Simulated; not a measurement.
# Ce4Co4Al2C2, PBE +U: a self-consistent calculation at fixed positions

Program: an electronic-structure code (development build), plane waves with its own PAW datasets. The cell is a known structure type with other elements put in, at an estimated volume. It was generated, and needn't be a real material.

## Input

Lengths are in Å, energies in eV and positions fractional. Keys for the starting density, mixing and convergence are left out.

```yaml
crystal:
  lattice:
    - [0.0, 6.12100424, 0.0]
    - [4.13291903, 0.0, 0.0]
    - [-4.13291804, 0.0, 8.85239342]
  atoms:
    - { symbol: Ce, position: [0.0, 0.69019, 0.19019], spin: 1.0 }
    - { symbol: Ce, position: [0.5, 0.69019, 0.69019], spin: 1.0 }
    - { symbol: Ce, position: [0.0, 0.30981, 0.80981], spin: 1.0 }
    - { symbol: Ce, position: [0.5, 0.30981, 0.30981], spin: 1.0 }
    - { symbol: Co, position: [0.29263, 0.0, 0.0], spin: 3.0 }
    - { symbol: Co, position: [0.79263, 0.0, 0.5], spin: 3.0 }
    - { symbol: Co, position: [0.20737, 0.0, 0.5], spin: 3.0 }
    - { symbol: Co, position: [0.70737, 0.0, 0.0], spin: 3.0 }
    - { symbol: Al, position: [0.0, 0.5, 0.5], spin: 0.0 }
    - { symbol: Al, position: [0.5, 0.5, 0.0], spin: 0.0 }
    - { symbol: C, position: [0.0, 0.0, 0.0], spin: 0.0 }
    - { symbol: C, position: [0.5, 0.0, 0.5], spin: 0.0 }
kpoints:
  mp_grid: { grid: [3, 5, 2], shift: [0.0, 0.5, 0.0] }
magnetization:
  spin_polarized: true
scf:
  occupations: { method: cold, width: 0.1118 }
  lower_state_search: full
hamiltonian:
  pseudopotentials: { kind: paw }
  xc: pbe
  hubbard:
    projectors: all-electron-ortho-atomic
    sites:
      - { species: Ce, l: f, u: 7.86, j: 0.74 }
      - { species: Co, l: d, u: 4.12, j: 0.48 }
basis:
  ecutwfc: 420
```

## Result

- Free energy: -48373.5259 eV per cell, -4031.1272 eV per atom (its zero depends on the PAW datasets)
- Energy extrapolated to zero smearing: -48373.5243 eV per cell
- Valence electrons: 130
- k-points at the start of the run: 16 (the crystal's symmetry wasn't imposed)
- Spin: collinear
- Total spin moment of the cell: about 4.4 μB

Electrons near each atom are the smooth valence density's integral over a sphere (radii in Å: Ce 1.40, Co 1.39, Al 1.40, C 1.06). The spheres may overlap, only waves up to 11 Å⁻¹ are summed, and the values aren't ionic charges. The spin moments are the program's own, from other spheres that don't overlap.

| Atom | Electrons | Spin moment, μB |
|---|---|---|
| Ce 1 | 9.36 | 0.99 |
| Ce 2 | 9.36 | 0.99 |
| Ce 3 | 9.36 | 0.99 |
| Ce 4 | 9.36 | 0.99 |
| Co 5 | 17.14 | -1.34 |
| Co 6 | 17.14 | -1.34 |
| Co 7 | 17.15 | 1.31 |
| Co 8 | 17.15 | 1.31 |
| Al 9 | 2.32 | -0.01 |
| Al 10 | 2.32 | -0.01 |
| C 11 | 4.00 | -0.01 |
| C 12 | 4.00 | -0.01 |

Long-wave Fourier components of the smooth valence density, as its integral over the cell times exp(-iG·r), in electrons:

| h k l | d, Å | Re | Im |
|---|---|---|---|
| 1 0 1 | 5.035 | -0.71 | 0.01 |
| 1 0 -1 | 5.035 | -0.71 | 0.01 |
| 0 0 2 | 4.426 | 46.5 | 0.00 |
| 0 1 0 | 3.745 | 50.1 | 0.00 |
| 0 1 -2 | 3.745 | 50.0 | 0.00 |
| 1 1 -1 | 3.425 | -29.5 | 0.02 |
| 1 -1 1 | 3.425 | -29.5 | 0.02 |
| 2 0 0 | 3.061 | -18.6 | -0.01 |
| 1 1 1 | 2.709 | 3.31 | 0.00 |
| 1 -1 -1 | 2.709 | 3.31 | 0.00 |
| 1 1 -3 | 2.709 | 3.31 | 0.00 |
| 1 -1 3 | 2.709 | 3.31 | 0.00 |
| 1 0 3 | 2.658 | -22.0 | 0.01 |
| 1 0 -3 | 2.658 | -22.0 | 0.01 |

This state isn't known to be the ground state. An open f shell has many self-consistent states, and a run often ends in a higher one.
